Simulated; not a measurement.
# TlBr, HSE06: a self-consistent calculation at fixed positions

Program: an electronic-structure code (development build), plane waves with its own PAW datasets. The cell matches entry 9008825 of the Crystallography Open Database, at 1.009 times its volume per atom.

## Input

Lengths are in Å, energies in eV and positions fractional. Keys for the starting density, mixing and convergence are left out.

```yaml
crystal:
  lattice:
    - [3.99249, 0.0, 0.0]
    - [0.0, 3.99249, 0.0]
    - [0.0, 0.0, 3.99249]
  atoms:
    - { symbol: Tl, position: [0.0, 0.0, 0.0] }
    - { symbol: Br, position: [0.5, 0.5, 0.5] }
kpoints:
  mp_grid: { grid: [3, 3, 3], shift: [0, 0, 0] }
magnetization:
  spin_polarized: false
scf:
  occupations: { method: gaussian, width: 0.0295 }
hamiltonian:
  pseudopotentials: { kind: paw }
  xc: hse06
basis:
  ecutwfc: 420
```

## Result

The hybrid ran on the mesh above. Its free energy and density were then corrected to a 5×5×5 mesh, by adding the change that a PBE run showed between the two meshes.

- Free energy: -14234.3927 eV per cell, -7117.1964 eV per atom (its zero depends on the PAW datasets)
- Valence electrons: 20
- k-points at the start of the run: 4
- Spin: not polarised

Electrons near each atom are the smooth valence density's integral over a sphere (radii in Å: Tl 1.40, Br 1.40). The spheres may overlap, only waves up to 11 Å⁻¹ are summed, and the values aren't ionic charges.

| Atom | Electrons |
|---|---|
| Tl 1 | 11.11 |
| Br 2 | 6.06 |

Long-wave Fourier components of the smooth valence density, as its integral over the cell times exp(-iG·r), in electrons:

| h k l | d, Å | Re | Im |
|---|---|---|---|
| 0 0 1 | 3.993 | 4.44 | 0.00 |
| 0 1 0 | 3.993 | 4.44 | 0.00 |
| 1 0 0 | 3.993 | 4.44 | 0.00 |
| 0 1 1 | 2.823 | 9.03 | 0.00 |
| 0 1 -1 | 2.823 | 9.03 | 0.00 |
| 1 0 1 | 2.823 | 9.03 | 0.00 |
| 1 0 -1 | 2.823 | 9.03 | 0.00 |
| 1 1 0 | 2.823 | 9.03 | 0.00 |
| 1 -1 0 | 2.823 | 9.03 | 0.00 |
| 1 1 1 | 2.305 | 3.60 | 0.00 |
| 1 1 -1 | 2.305 | 3.60 | 0.00 |
| 1 -1 1 | 2.305 | 3.60 | 0.00 |
| 1 -1 -1 | 2.305 | 3.60 | 0.00 |
| 0 0 2 | 1.996 | 4.56 | 0.00 |

This state isn't known to be the ground state.
